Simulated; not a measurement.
# SrHfO3, a composed functional: a self-consistent calculation at fixed positions

Program: an electronic-structure code (development build), plane waves with its own PAW datasets. The cell matches entry 1521392 of the Crystallography Open Database, at 0.967 times its volume per atom.

## Input

Lengths are in Å, energies in eV and positions fractional. Keys for the starting density, mixing and convergence are left out.

```yaml
crystal:
  lattice:
    - [4.067984, 0.0, 0.0]
    - [0.0, 4.067984, 0.0]
    - [0.0, 0.0, 4.067984]
  atoms:
    - { symbol: Sr, position: [0.0, 0.0, 0.0] }
    - { symbol: Hf, position: [0.5, 0.5, 0.5] }
    - { symbol: O, position: [0.5, 0.5, 0.0] }
    - { symbol: O, position: [0.0, 0.5, 0.5] }
    - { symbol: O, position: [0.5, 0.0, 0.5] }
kpoints:
  mp_grid: { grid: [3, 3, 3], shift: [0, 0, 0] }
magnetization:
  spin_polarized: false
scf:
  occupations: { method: gaussian, width: 0.1084 }
hamiltonian:
  pseudopotentials: { kind: paw }
  xc:
    exchange: hjs_pbesol
    correlation: pbesol
    exx: { coeff: 0.249, omega: 0.243 }
basis:
  ecutwfc: 420
```

## Result

The hybrid ran on the mesh above. Its free energy and density were then corrected to a 5×5×5 mesh, by adding the change that a PBEsol run showed between the two meshes.

- Free energy: -20836.7585 eV per cell, -4167.3517 eV per atom (its zero depends on the PAW datasets)
- Valence electrons: 54
- k-points at the start of the run: 4
- Spin: not polarised

Electrons near each atom are the smooth valence density's integral over a sphere (radii in Å: Sr 1.40, Hf 1.40, O 0.95). The spheres may overlap, only waves up to 11 Å⁻¹ are summed, and the values aren't ionic charges.

| Atom | Electrons |
|---|---|
| Sr 1 | 7.96 |
| Hf 2 | 24.72 |
| O 3 | 5.81 |
| O 4 | 5.81 |
| O 5 | 5.81 |

Long-wave Fourier components of the smooth valence density, as its integral over the cell times exp(-iG·r), in electrons:

| h k l | d, Å | Re | Im |
|---|---|---|---|
| 0 0 1 | 4.068 | -19.4 | 0.00 |
| 0 1 0 | 4.068 | -19.4 | 0.00 |
| 1 0 0 | 4.068 | -19.4 | 0.00 |
| 0 1 1 | 2.877 | 16.8 | 0.00 |
| 0 1 -1 | 2.877 | 16.8 | 0.00 |
| 1 0 1 | 2.877 | 16.8 | 0.00 |
| 1 0 -1 | 2.877 | 16.8 | 0.00 |
| 1 1 0 | 2.877 | 16.8 | 0.00 |
| 1 -1 0 | 2.877 | 16.8 | 0.00 |
| 1 1 1 | 2.349 | 0.02 | 0.00 |
| 1 1 -1 | 2.349 | 0.02 | 0.00 |
| 1 -1 1 | 2.349 | 0.02 | 0.00 |
| 1 -1 -1 | 2.349 | 0.02 | 0.00 |
| 0 0 2 | 2.034 | 24.2 | 0.00 |

This state isn't known to be the ground state.
